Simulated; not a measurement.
# Au2Ni2S4, r2SCAN +U: a self-consistent calculation at fixed positions

Program: an electronic-structure code (development build), plane waves with its own PAW datasets. The cell is a known structure type with other elements put in, at an estimated volume. It was generated, and needn't be a real material.

## Input

Lengths are in Å, energies in eV and positions fractional. Keys for the starting density, mixing and convergence are left out.

```yaml
crystal:
  lattice:
    - [0.0, 5.61956446, 0.0]
    - [5.61956446, 0.0, 0.0]
    - [2.80978223, 2.80978223, -5.02723472]
  atoms:
    - { symbol: Au, position: [0.0, 0.0, 0.0] }
    - { symbol: Au, position: [0.75, 0.25, 0.5] }
    - { symbol: Ni, position: [0.5, 0.5, 0.0] }
    - { symbol: Ni, position: [0.25, 0.75, 0.5] }
    - { symbol: S, position: [0.375, 0.429, 0.75] }
    - { symbol: S, position: [0.571, 0.125, 0.25] }
    - { symbol: S, position: [0.875, 0.821, 0.75] }
    - { symbol: S, position: [0.179, 0.625, 0.25] }
kpoints:
  mp_grid: { grid: [4, 4, 4], shift: [0.0, 0.0, 0.0] }
magnetization:
  spin_polarized: false
scf:
  occupations: { method: fermi_dirac, width: 0.0147 }
  lower_state_search: "off"
hamiltonian:
  pseudopotentials: { kind: paw }
  xc: r2scan
  hubbard: { projectors: atomic, sites: [{ species: Ni, l: d, u_eff: 6.02 }] }
basis:
  ecutwfc: 500
```

## Result

- Free energy: -41636.3250 eV per cell, -5204.5406 eV per atom (its zero depends on the PAW datasets)
- Energy extrapolated to zero smearing: -41636.3241 eV per cell
- Valence electrons: 98
- k-points at the start of the run: 13
- Spin: not polarised

Electrons near each atom are the smooth valence density's integral over a sphere (radii in Å: Au 1.40, Ni 1.38, S 1.32). The spheres may overlap, only waves up to 11 Å⁻¹ are summed, and the values aren't ionic charges.

| Atom | Electrons |
|---|---|
| Au 1 | 17.76 |
| Au 2 | 17.76 |
| Ni 3 | 18.12 |
| Ni 4 | 18.12 |
| S 5 | 5.37 |
| S 6 | 5.37 |
| S 7 | 5.37 |
| S 8 | 5.37 |

Eigenvalues of the Hubbard occupation matrices (for one spin):

- Ni 3 3d: 0.86 0.86 0.87 0.97 0.97
- Ni 4 3d: 0.86 0.86 0.87 0.97 0.97

Long-wave Fourier components of the smooth valence density, as its integral over the cell times exp(-iG·r), in electrons:

| h k l | d, Å | Re | Im |
|---|---|---|---|
| 0 1 0 | 4.905 | -2.47 | 2.47 |
| 0 1 1 | 4.905 | -2.47 | -2.47 |
| 1 0 0 | 4.905 | -2.47 | -2.47 |
| 1 0 1 | 4.905 | -2.47 | 2.47 |
| 1 1 0 | 3.117 | 51.9 | 10.2 |
| 1 1 2 | 3.117 | 51.9 | -10.2 |
| 1 -1 1 | 3.117 | 51.9 | 10.2 |
| 1 -1 -1 | 3.117 | 51.9 | -10.2 |
| 0 1 2 | 2.878 | -0.97 | 0.97 |
| 0 1 -1 | 2.878 | -0.97 | -0.97 |
| 1 0 2 | 2.878 | -0.97 | -0.97 |
| 1 0 -1 | 2.878 | -0.97 | 0.97 |
| 0 2 1 | 2.810 | 40.5 | 0.00 |
| 2 0 1 | 2.810 | 40.5 | 0.00 |

This state isn't known to be the ground state.
